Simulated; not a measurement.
# Lu4C8, a composed functional: a self-consistent calculation at fixed positions

Program: an electronic-structure code (development build), plane waves with its own PAW datasets. The cell is a slab in vacuum. It was generated, and needn't be a real material.

## Input

Lengths are in Å, energies in eV and positions fractional. Keys for the starting density, mixing and convergence are left out.

```yaml
crystal:
  lattice:
    - [3.59714, 0.0, 0.0]
    - [-1.721306, 3.061983, 0.0]
    - [0.0, 0.0, 23.618147]
  atoms:
    - { symbol: Lu, position: [0.116651, 0.960263, 0.010823] }
    - { symbol: Lu, position: [0.353714, 0.613609, 0.1493] }
    - { symbol: Lu, position: [0.783123, 0.378051, 0.265481] }
    - { symbol: Lu, position: [0.025963, 0.002721, 0.385839] }
    - { symbol: C, position: [0.429632, 0.67318, 0.050563] }
    - { symbol: C, position: [0.719607, 0.30211, 0.177413] }
    - { symbol: C, position: [0.083115, 0.0205, 0.297632] }
    - { symbol: C, position: [0.377515, 0.7073, 0.424987] }
    - { symbol: C, position: [0.042641, 0.971116, 0.104778] }
    - { symbol: C, position: [0.434484, 0.741463, 0.236927] }
    - { symbol: C, position: [0.680573, 0.352206, 0.357344] }
    - { symbol: C, position: [0.059786, 0.023201, 0.482271] }
kpoints:
  mp_grid: { grid: [6, 6, 1], shift: [0.5, 0.0, 0.0] }
magnetization:
  spin_polarized: false
scf:
  occupations: { method: fermi_dirac }
  lower_state_search: "off"
hamiltonian:
  pseudopotentials: { kind: paw }
  xc: { exchange: pbe, correlation: lda }
basis:
  ecutwfc: 420
```

## Result

- Free energy: -61284.1419 eV per cell, -5107.0118 eV per atom (its zero depends on the PAW datasets)
- Energy extrapolated to zero smearing: -61284.0229 eV per cell
- Valence electrons: 132
- k-points at the start of the run: 18
- Spin: not polarised

Electrons near each atom are the smooth valence density's integral over a sphere (radii in Å: Lu 1.40, C 1.06). The spheres may overlap, only waves up to 11 Å⁻¹ are summed, and the values aren't ionic charges.

| Atom | Electrons |
|---|---|
| Lu 1 | 23.31 |
| Lu 2 | 23.82 |
| Lu 3 | 24.08 |
| Lu 4 | 23.92 |
| C 5 | 3.72 |
| C 6 | 3.87 |
| C 7 | 3.79 |
| C 8 | 3.47 |
| C 9 | 3.58 |
| C 10 | 3.84 |
| C 11 | 3.78 |
| C 12 | 3.05 |

Long-wave Fourier components of the smooth valence density, as its integral over the cell times exp(-iG·r), in electrons:

| h k l | d, Å | Re | Im |
|---|---|---|---|
| 0 0 1 | 23.618 | 16.1 | -83.0 |
| 0 0 2 | 11.809 | -3.90 | 2.36 |
| 0 0 3 | 7.873 | 18.6 | -15.7 |
| 0 0 4 | 5.904 | 2.89 | 3.61 |
| 0 0 5 | 4.724 | 26.2 | -0.26 |
| 0 0 6 | 3.936 | 8.53 | -3.42 |
| 0 0 7 | 3.374 | 37.4 | 15.5 |
| 1 0 0 | 3.136 | 22.4 | -13.2 |
| 1 0 1 | 3.108 | -4.65 | -25.0 |
| 1 0 -1 | 3.108 | -11.5 | -12.7 |
| 1 -1 0 | 3.067 | 12.8 | -8.37 |
| 0 1 0 | 3.062 | 11.4 | 5.75 |
| 1 -1 1 | 3.042 | -1.68 | 3.90 |
| 1 -1 -1 | 3.042 | -4.20 | -3.49 |

This state isn't known to be the ground state.
